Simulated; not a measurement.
# Mg4Na4As4, r2SCAN: a self-consistent calculation at fixed positions

Program: an electronic-structure code (development build), plane waves with its own PAW datasets. The cell is a slab in vacuum. It was generated, and needn't be a real material.

## Input

Lengths are in Å, energies in eV and positions fractional. Keys for the starting density, mixing and convergence are left out.

```yaml
crystal:
  lattice:
    - [4.431422, 0.0, 0.0]
    - [-0.027496, -4.502064, 0.0]
    - [0.0, 0.0, 29.89830201]
  atoms:
    - { symbol: Mg, position: [0.98234, 0.014042, 0.47516209] }
    - { symbol: Mg, position: [0.993695, 0.948508, 0.70360533] }
    - { symbol: Mg, position: [0.486871, 0.466191, 0.47138964] }
    - { symbol: Mg, position: [0.490702, 0.471258, 0.71570292] }
    - { symbol: Na, position: [0.019236, 0.523997, 0.3865762] }
    - { symbol: Na, position: [0.014006, 0.452848, 0.63215256] }
    - { symbol: Na, position: [0.490452, 0.024779, 0.31672946] }
    - { symbol: Na, position: [0.528846, 0.977336, 0.55682262] }
    - { symbol: As, position: [0.999784, 0.490254, 0.28429708] }
    - { symbol: As, position: [0.056908, 0.510551, 0.51887106] }
    - { symbol: As, position: [0.523252, 0.995373, 0.41599398] }
    - { symbol: As, position: [0.4768, 0.989423, 0.64659325] }
kpoints:
  mp_grid: { grid: [4, 4, 1], shift: [0.5, 0.0, 0.0] }
magnetization:
  spin_polarized: false
scf:
  occupations: { method: fermi_dirac, width: 0.0549 }
  lower_state_search: "off"
hamiltonian:
  pseudopotentials: { kind: paw }
  xc: r2scan
efield:
  axis: 3
  dipole_correction: true
  amplitude: 0.083
basis:
  ecutwfc: 500
```

## Result

- Free energy: -33121.3840 eV per cell, -2760.1153 eV per atom (its zero depends on the PAW datasets)
- Energy extrapolated to zero smearing: -33121.3497 eV per cell
- Valence electrons: 136
- k-points at the start of the run: 8
- Spin: not polarised

Electrons near each atom are the smooth valence density's integral over a sphere (radii in Å: Mg 1.40, Na 1.40, As 1.40). The spheres may overlap, only waves up to 11 Å⁻¹ are summed, and the values aren't ionic charges.

| Atom | Electrons |
|---|---|
| Mg 1 | 8.99 |
| Mg 2 | 8.80 |
| Mg 3 | 9.05 |
| Mg 4 | 8.70 |
| Na 5 | 8.21 |
| Na 6 | 8.25 |
| Na 7 | 8.18 |
| Na 8 | 8.25 |
| As 9 | 13.61 |
| As 10 | 14.22 |
| As 11 | 14.07 |
| As 12 | 14.02 |

Long-wave Fourier components of the smooth valence density, as its integral over the cell times exp(-iG·r), in electrons:

| h k l | d, Å | Re | Im |
|---|---|---|---|
| 0 0 1 | 29.898 | -89.4 | 3.13 |
| 0 0 2 | 14.949 | 6.97 | -1.01 |
| 0 0 3 | 9.966 | 20.6 | -7.32 |
| 0 0 4 | 7.475 | 10.4 | 16.6 |
| 0 0 5 | 5.980 | -31.6 | -18.4 |
| 0 0 6 | 4.983 | 12.0 | 8.53 |
| 0 1 0 | 4.502 | 0.19 | -1.23 |
| 0 1 1 | 4.452 | -5.34 | 9.67 |
| 0 1 -1 | 4.452 | -1.59 | -8.42 |
| 1 0 0 | 4.431 | -0.34 | -4.94 |
| 1 0 1 | 4.383 | 4.54 | -5.42 |
| 1 0 -1 | 4.383 | 0.40 | 12.8 |
| 0 1 2 | 4.311 | 4.03 | -3.72 |
| 0 1 -2 | 4.311 | 2.27 | 4.18 |

This state isn't known to be the ground state.
